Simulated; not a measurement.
# MnS, PBE +U: a self-consistent calculation at fixed positions

Program: an electronic-structure code (development build), plane waves with its own PAW datasets. The cell is a known structure type with other elements put in, at an estimated volume. It was generated, and needn't be a real material.

## Input

Lengths are in Å, energies in eV and positions fractional. Keys for the starting density, mixing and convergence are left out.

```yaml
crystal:
  lattice:
    - [0.0, 2.83948448, 2.83948448]
    - [2.83948448, 0.0, 2.83948448]
    - [2.83948448, 2.83948448, 0.0]
  atoms:
    - { symbol: Mn, position: [0.0, 0.0, 0.0], spin: 5.0 }
    - { symbol: S, position: [0.25, 0.25, 0.25] }
kpoints:
  mp_grid: { grid: [6, 6, 6], shift: [0.0, 0.0, 0.0] }
magnetization:
  spin_polarized: true
scf:
  occupations: { method: gaussian, width: 0.0559 }
hamiltonian:
  pseudopotentials: { kind: paw }
  xc: pbe
  hubbard:
    projectors: all-electron-ortho-atomic
    sites: [{ species: Mn, l: d, u_eff: 1.83 }]
basis:
  ecutwfc: 420
```

## Result

- Free energy: -4801.5169 eV per cell, -2400.7585 eV per atom (its zero depends on the PAW datasets)
- Energy extrapolated to zero smearing: -4801.5169 eV per cell
- Valence electrons: 21
- k-points at the start of the run: 16
- Spin: collinear
- Total spin moment of the cell: about 5.0 μB

Electrons near each atom are the smooth valence density's integral over a sphere (radii in Å: Mn 1.40, S 1.32). The spheres may overlap, only waves up to 11 Å⁻¹ are summed, and the values aren't ionic charges. The spin moments are the program's own, from other spheres that don't overlap.

| Atom | Electrons | Spin moment, μB |
|---|---|---|
| Mn 1 | 13.97 | 4.32 |
| S 2 | 5.46 | 0.09 |

Eigenvalues of the Hubbard occupation matrices (spin up; spin down):

- Mn 1 3d: 0.99 0.99 0.99 1.00 1.00; 0.03 0.03 0.09 0.09 0.09

Long-wave Fourier components of the smooth valence density, as its integral over the cell times exp(-iG·r), in electrons:

| h k l | d, Å | Re | Im |
|---|---|---|---|
| 0 1 0 | 3.279 | 10.8 | -3.10 |
| 1 0 0 | 3.279 | 10.8 | -3.10 |
| 0 0 1 | 3.279 | 10.8 | -3.10 |
| 1 1 1 | 3.279 | 10.8 | 3.10 |
| 0 1 1 | 2.840 | 7.57 | 0.00 |
| 1 0 1 | 2.840 | 7.57 | 0.00 |
| 1 1 0 | 2.840 | 7.57 | 0.00 |
| 1 -1 0 | 2.008 | 8.40 | 0.00 |
| 0 1 -1 | 2.008 | 8.40 | 0.00 |
| 1 0 -1 | 2.008 | 8.40 | 0.00 |
| 1 2 1 | 2.008 | 8.40 | 0.00 |
| 2 1 1 | 2.008 | 8.40 | 0.00 |
| 1 1 2 | 2.008 | 8.40 | 0.00 |
| 1 -1 1 | 1.712 | 6.34 | -0.23 |

This state isn't known to be the ground state.
